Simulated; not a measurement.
# B4COCl6, a composed functional: a self-consistent calculation at fixed positions

Program: an electronic-structure code (development build), plane waves with its own PAW datasets. The cell is a known structure type with other elements put in, at an estimated volume, with no exact symmetry. It was generated, and needn't be a real material.

## Input

Lengths are in Å, energies in eV and positions fractional. Keys for the starting density, mixing and convergence are left out.

```yaml
crystal:
  lattice:
    - [5.55140655, 3.20648108, 2.7039624]
    - [-5.46686278, 3.30382925, 2.39365374]
    - [0.12657757, -6.54023762, 2.58690163]
  atoms:
    - { symbol: B, position: [0.282181, 0.273872, 0.264472] }
    - { symbol: B, position: [0.316735, 0.302219, 0.075541] }
    - { symbol: B, position: [0.049255, 0.304111, 0.303547] }
    - { symbol: B, position: [0.310119, 0.076441, 0.323313] }
    - { symbol: C, position: [0.50618, 0.499522, 0.503454] }
    - { symbol: O, position: [0.650389, 0.655644, 0.643979] }
    - { symbol: Cl, position: [0.107992, 0.128509, 0.794111] }
    - { symbol: Cl, position: [0.795729, 0.123702, 0.121398] }
    - { symbol: Cl, position: [0.120485, 0.808489, 0.129758] }
    - { symbol: Cl, position: [0.541178, 0.543009, 0.083539] }
    - { symbol: Cl, position: [0.079584, 0.539102, 0.545155] }
    - { symbol: Cl, position: [0.543259, 0.077083, 0.532115] }
kpoints:
  mp_grid: { grid: [3, 3, 3], shift: [0.0, 0.5, 0.0] }
magnetization:
  spin_polarized: false
scf:
  occupations: { method: fermi_dirac, width: 0.1017 }
  lower_state_search: "off"
hamiltonian:
  pseudopotentials: { kind: paw }
  xc: { exchange: { pbe: 0.24, rpbe: 0.76 }, correlation: pbe }
basis:
  ecutwfc: 420
```

## Result

- Free energy: -7946.3003 eV per cell, -662.1917 eV per atom (its zero depends on the PAW datasets)
- Energy extrapolated to zero smearing: -7946.3003 eV per cell
- Valence electrons: 64
- k-points at the start of the run: 14
- Spin: not polarised

Electrons near each atom are the smooth valence density's integral over a sphere (radii in Å: B 1.15, C 1.06, O 0.95, Cl 1.28). The spheres may overlap, only waves up to 11 Å⁻¹ are summed, and the values aren't ionic charges.

| Atom | Electrons |
|---|---|
| B 1 | 3.76 |
| B 2 | 3.25 |
| B 3 | 3.33 |
| B 4 | 3.36 |
| C 5 | 4.85 |
| O 6 | 5.98 |
| Cl 7 | 6.30 |
| Cl 8 | 6.43 |
| Cl 9 | 6.40 |
| Cl 10 | 6.26 |
| Cl 11 | 6.31 |
| Cl 12 | 6.27 |

Long-wave Fourier components of the smooth valence density, as its integral over the cell times exp(-iG·r), in electrons:

| h k l | d, Å | Re | Im |
|---|---|---|---|
| 1 0 0 | 6.111 | -2.30 | -4.84 |
| 0 0 1 | 6.062 | -3.09 | -6.33 |
| 0 1 0 | 5.863 | -2.05 | -5.99 |
| 0 1 -1 | 5.658 | 8.70 | 0.03 |
| 1 0 -1 | 5.574 | 8.86 | -0.95 |
| 1 -1 0 | 5.502 | 8.90 | 0.48 |
| 1 -1 1 | 4.189 | 6.29 | 3.95 |
| 1 1 -1 | 4.115 | 7.57 | 4.21 |
| 1 -1 -1 | 3.968 | 8.41 | -3.59 |
| 1 0 1 | 3.632 | 1.18 | -0.78 |
| 1 1 0 | 3.565 | 1.27 | -1.81 |
| 0 1 1 | 3.506 | 0.90 | -2.22 |
| 0 1 -2 | 3.375 | -14.0 | -1.55 |
| 2 -1 0 | 3.324 | -14.0 | 1.58 |

This state isn't known to be the ground state.
